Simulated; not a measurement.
# As2Co, r2SCAN: a self-consistent calculation at fixed positions

Program: an electronic-structure code (development build), plane waves with its own PAW datasets. The system is an isolated atom, molecule or cluster in a periodic box.

## Input

Lengths are in Å, energies in eV and positions fractional. Keys for the starting density, mixing and convergence are left out.

```yaml
crystal:
  lattice:
    - [9.27681, 0.0, 0.0]
    - [0.0, 8.965775, 0.0]
    - [0.0, 0.0, 9.949155]
  atoms:
    - { symbol: As, position: [0.389099571, 0.395130361, 0.523678332] }
    - { symbol: As, position: [0.618117686, 0.397334977, 0.643924544] }
    - { symbol: Co, position: [0.381882314, 0.604869639, 0.356075456], spin: 3 }
kpoints:
  mp_grid: { grid: [1, 1, 1], shift: [0.0, 0.0, 0.0] }
magnetization:
  spin_polarized: true
scf:
  occupations: { method: fermi_dirac }
hamiltonian:
  pseudopotentials: { kind: paw }
  xc: r2scan
basis:
  ecutwfc: 500
```

## Result

- Free energy: -14854.7103 eV per cell, -4951.5701 eV per atom (its zero depends on the PAW datasets)
- Energy extrapolated to zero smearing: -14854.7065 eV per cell
- Valence electrons: 47
- k-points at the start of the run: 1
- Spin: collinear
- Total spin moment of the cell: about 3.0 μB

Electrons near each atom are the smooth valence density's integral over a sphere (radii in Å: As 1.40, Co 1.39). The spheres may overlap, only waves up to 11 Å⁻¹ are summed, and the values aren't ionic charges. The spin moments are the program's own, from other spheres that don't overlap.

| Atom | Electrons | Spin moment, μB |
|---|---|---|
| As 1 | 13.79 | -0.28 |
| As 2 | 13.66 | 0.55 |
| Co 3 | 15.88 | 2.00 |

Long-wave Fourier components of the smooth valence density, as its integral over the cell times exp(-iG·r), in electrons:

| h k l | d, Å | Re | Im |
|---|---|---|---|
| 0 0 1 | 9.949 | -33.3 | 0.64 |
| 1 0 0 | 9.277 | -33.5 | -10.5 |
| 0 1 0 | 8.966 | -35.5 | -7.42 |
| 1 0 1 | 6.785 | 9.61 | 9.20 |
| 1 0 -1 | 6.785 | 38.1 | 9.97 |
| 0 1 1 | 6.660 | 40.3 | 7.00 |
| 0 1 -1 | 6.660 | 10.0 | 7.69 |
| 1 1 0 | 6.447 | 31.9 | 13.3 |
| 1 -1 0 | 6.447 | 18.8 | 2.62 |
| 1 1 1 | 5.410 | -20.0 | -13.9 |
| 1 1 -1 | 5.410 | -20.3 | -11.3 |
| 1 -1 1 | 5.410 | 5.68 | -0.20 |
| 1 -1 -1 | 5.410 | -37.6 | -3.60 |
| 0 0 2 | 4.975 | 5.77 | -1.46 |

This state isn't known to be the ground state.
